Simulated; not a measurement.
# O3PrCr, r2SCAN with spin-orbit coupling: a self-consistent calculation at fixed positions

Program: an electronic-structure code (development build), plane waves with its own PAW datasets. The cell is strained, with displaced atoms. It was generated, and needn't be a real material.

## Input

Lengths are in Å, energies in eV and positions fractional. Keys for the starting density, mixing and convergence are left out.

```yaml
crystal:
  lattice:
    - [3.986776, 0.014194, -0.018061]
    - [0.014194, 4.002145, -0.016053]
    - [-0.018061, -0.016053, 3.981151]
  atoms:
    - { symbol: O, position: [0.491309, 0.483314, 0.005009] }
    - { symbol: O, position: [0.99815, 0.511029, 0.492181] }
    - { symbol: O, position: [0.497051, 0.030266, 0.538491] }
    - { symbol: Pr, position: [0.027167, 0.009413, 0.992973] }
    - { symbol: Cr, position: [0.506616, 0.474599, 0.518465] }
kpoints:
  mp_grid: { grid: [5, 5, 5], shift: [0.0, 0.0, 0.0] }
magnetization:
  noncollinear: true
  spin_orbit: true
scf:
  occupations: { method: fermi_dirac, width: 0.035 }
hamiltonian:
  pseudopotentials: { kind: paw_fr }
  xc: r2scan
basis:
  ecutwfc: 500
```

## Result

- Free energy: -12024.0049 eV per cell, -2404.8010 eV per atom (its zero depends on the PAW datasets)
- Energy extrapolated to zero smearing: -12023.9643 eV per cell
- Valence electrons: 45
- k-points at the start of the run: 63
- Spin: spinor wavefunctions, with every site's spin moment under 0.01 μB

Electrons near each atom are the smooth valence density's integral over a sphere (radii in Å: O 0.95, Pr 1.40, Cr 1.40). The spheres may overlap, only waves up to 11 Å⁻¹ are summed, and the values aren't ionic charges.

| Atom | Electrons |
|---|---|
| O 1 | 5.70 |
| O 2 | 5.69 |
| O 3 | 5.73 |
| Pr 4 | 10.22 |
| Cr 5 | 14.30 |

Long-wave Fourier components of the smooth valence density, as its integral over the cell times exp(-iG·r), in electrons:

| h k l | d, Å | Re | Im |
|---|---|---|---|
| 0 1 0 | 4.002 | -8.25 | -3.35 |
| 1 0 0 | 3.987 | -8.38 | -1.19 |
| 0 0 1 | 3.981 | -8.06 | 2.42 |
| 1 1 0 | 2.834 | 9.55 | 1.57 |
| 0 1 -1 | 2.834 | 9.38 | 0.57 |
| 1 0 -1 | 2.830 | 9.42 | 0.47 |
| 1 -1 0 | 2.814 | 9.54 | -3.85 |
| 0 1 1 | 2.811 | 10.0 | 1.74 |
| 1 0 1 | 2.804 | 9.35 | -3.37 |
| 1 1 -1 | 2.322 | 6.89 | -2.22 |
| 1 -1 -1 | 2.299 | 6.41 | 1.74 |
| 1 -1 1 | 2.297 | 7.12 | 2.22 |
| 1 1 1 | 2.296 | 6.38 | -1.70 |
| 0 2 0 | 2.001 | 17.4 | 0.87 |

A later search on this cell and these settings reached a state 711 meV per atom lower, so the state above isn't the ground state. An open f shell has many self-consistent states, and a run often ends in a higher one.
